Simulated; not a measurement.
# Mo6Os2, PBEsol with spin-orbit coupling: a self-consistent calculation at fixed positions

Program: an electronic-structure code (development build), plane waves with its own PAW datasets. The cell matches entry 1522994 of the Crystallography Open Database, at 1.038 times its volume per atom.

## Input

Lengths are in Å, energies in eV and positions fractional. Keys for the starting density, mixing and convergence are left out.

```yaml
crystal:
  lattice:
    - [5.030808, 0.0, 0.0]
    - [0.0, 5.030808, 0.0]
    - [0.0, 0.0, 5.030808]
  atoms:
    - { symbol: Mo, position: [0.25, 0.0, 0.5], spin: 2, spin_axis: [0.0, 0.0, 1.0] }
    - { symbol: Mo, position: [0.5, 0.75, 0.0], spin: 2, spin_axis: [0.0, 0.0, 1.0] }
    - { symbol: Mo, position: [0.75, 0.0, 0.5], spin: 2, spin_axis: [0.0, 0.0, 1.0] }
    - { symbol: Mo, position: [0.5, 0.25, 0.0], spin: 2, spin_axis: [0.0, 0.0, 1.0] }
    - { symbol: Mo, position: [0.0, 0.5, 0.75], spin: 2, spin_axis: [0.0, 0.0, 1.0] }
    - { symbol: Mo, position: [0.0, 0.5, 0.25], spin: 2, spin_axis: [0.0, 0.0, 1.0] }
    - { symbol: Os, position: [0.0, 0.0, 0.0], spin: 2, spin_axis: [0.0, 0.0, 1.0] }
    - { symbol: Os, position: [0.5, 0.5, 0.5], spin: 2, spin_axis: [0.0, 0.0, 1.0] }
kpoints:
  mp_grid: { grid: [4, 4, 4], shift: [0.5, 0.5, 0.5] }
magnetization:
  noncollinear: true
  spin_orbit: true
scf:
  occupations: { method: fermi_dirac }
hamiltonian:
  pseudopotentials: { kind: paw_fr }
  xc: pbesol
basis:
  ecutwfc: 420
```

## Result

- Free energy: -51951.2672 eV per cell, -6493.9084 eV per atom (its zero depends on the PAW datasets)
- Energy extrapolated to zero smearing: -51951.1485 eV per cell
- Valence electrons: 116
- k-points at the start of the run: 6
- Spin: spinor wavefunctions, with every site's spin moment under 0.01 μB

Electrons near each atom are the smooth valence density's integral over a sphere (radii in Å: Mo 1.40, Os 1.40). The spheres may overlap, only waves up to 11 Å⁻¹ are summed, and the values aren't ionic charges.

| Atom | Electrons |
|---|---|
| Mo 1 | 12.82 |
| Mo 2 | 12.82 |
| Mo 3 | 12.82 |
| Mo 4 | 12.82 |
| Mo 5 | 12.82 |
| Mo 6 | 12.82 |
| Os 7 | 14.95 |
| Os 8 | 14.95 |

Long-wave Fourier components of the smooth valence density, as its integral over the cell times exp(-iG·r), in electrons:

| h k l | d, Å | Re | Im |
|---|---|---|---|
| 0 1 1 | 3.557 | 3.08 | 0.00 |
| 0 1 -1 | 3.557 | 3.08 | 0.00 |
| 1 0 1 | 3.557 | 3.08 | 0.00 |
| 1 0 -1 | 3.557 | 3.08 | 0.00 |
| 1 1 0 | 3.557 | 3.08 | 0.00 |
| 1 -1 0 | 3.557 | 3.08 | 0.00 |
| 0 0 2 | 2.515 | 27.2 | 0.00 |
| 0 2 0 | 2.515 | 27.2 | 0.00 |
| 2 0 0 | 2.515 | 27.2 | 0.00 |
| 0 1 2 | 2.250 | 21.0 | 0.00 |
| 0 1 -2 | 2.250 | 21.0 | 0.00 |
| 0 2 1 | 2.250 | -21.0 | 0.00 |
| 0 2 -1 | 2.250 | -21.0 | 0.00 |
| 1 0 2 | 2.250 | -21.0 | 0.00 |

This state isn't known to be the ground state.
